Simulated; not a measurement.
# Sr2Mn2F8, PBE: a self-consistent calculation at fixed positions

Program: an electronic-structure code (development build), plane waves with its own PAW datasets. The cell is a known structure type with other elements put in, then strained and with its atoms displaced. It was generated, and needn't be a real material.

## Input

Lengths are in Å, energies in eV and positions fractional. Keys for the starting density, mixing and convergence are left out.

```yaml
crystal:
  lattice:
    - [4.08518, -0.043724, -0.030988]
    - [2.120813, -7.396309, -0.063484]
    - [0.044058, -0.038138, -5.865846]
  atoms:
    - { symbol: Sr, position: [0.80567, 0.334202, 0.589478] }
    - { symbol: Sr, position: [0.17618, 0.668218, 0.055653] }
    - { symbol: Mn, position: [0.388421, 0.187466, 0.005444] }
    - { symbol: Mn, position: [0.626733, 0.811744, 0.499169] }
    - { symbol: F, position: [0.371812, 0.327326, 0.25908] }
    - { symbol: F, position: [0.701947, 0.665906, 0.798955] }
    - { symbol: F, position: [0.257706, 0.424532, 0.824925] }
    - { symbol: F, position: [0.658769, 0.62095, 0.320493] }
    - { symbol: F, position: [0.475099, 0.06809, 0.640819] }
    - { symbol: F, position: [0.506427, 0.924406, 0.15374] }
    - { symbol: F, position: [0.86981, 0.176306, 0.979416] }
    - { symbol: F, position: [0.048511, 0.835515, 0.48199] }
kpoints:
  mp_grid: { grid: [5, 3, 3], shift: [0.5, 0.0, 0.0] }
magnetization:
  spin_polarized: false
scf:
  occupations: { method: fermi_dirac }
  lower_state_search: "off"
hamiltonian:
  pseudopotentials: { kind: paw }
  xc: pbe
basis:
  ecutwfc: 420
```

## Result

- Free energy: -21361.2304 eV per cell, -1780.1025 eV per atom (its zero depends on the PAW datasets)
- Energy extrapolated to zero smearing: -21361.0042 eV per cell
- Valence electrons: 106
- k-points at the start of the run: 23
- Spin: not polarised

Electrons near each atom are the smooth valence density's integral over a sphere (radii in Å: Sr 1.40, Mn 1.40, F 0.96). The spheres may overlap, only waves up to 11 Å⁻¹ are summed, and the values aren't ionic charges.

| Atom | Electrons |
|---|---|
| Sr 1 | 7.95 |
| Sr 2 | 8.02 |
| Mn 3 | 14.82 |
| Mn 4 | 15.27 |
| F 5 | 6.74 |
| F 6 | 6.72 |
| F 7 | 6.75 |
| F 8 | 6.79 |
| F 9 | 6.68 |
| F 10 | 6.68 |
| F 11 | 6.71 |
| F 12 | 6.75 |

Long-wave Fourier components of the smooth valence density, as its integral over the cell times exp(-iG·r), in electrons:

| h k l | d, Å | Re | Im |
|---|---|---|---|
| 0 1 0 | 7.373 | 3.47 | 1.58 |
| 0 0 1 | 5.865 | 2.13 | 0.35 |
| 0 1 1 | 4.619 | 3.79 | -23.7 |
| 0 1 -1 | 4.562 | -8.71 | -19.6 |
| 1 1 0 | 3.958 | -25.1 | 3.61 |
| 1 0 0 | 3.915 | -24.4 | 3.47 |
| 0 2 0 | 3.686 | -23.6 | -0.62 |
| 1 1 1 | 3.308 | 1.35 | 10.2 |
| 1 0 1 | 3.272 | -4.44 | -13.8 |
| 1 1 -1 | 3.254 | -0.50 | 13.5 |
| 1 0 -1 | 3.240 | 3.73 | -24.8 |
| 1 2 0 | 3.174 | 3.37 | -3.64 |
| 0 2 1 | 3.139 | 3.71 | -20.7 |
| 1 -1 0 | 3.109 | 6.76 | -0.85 |

This state isn't known to be the ground state.
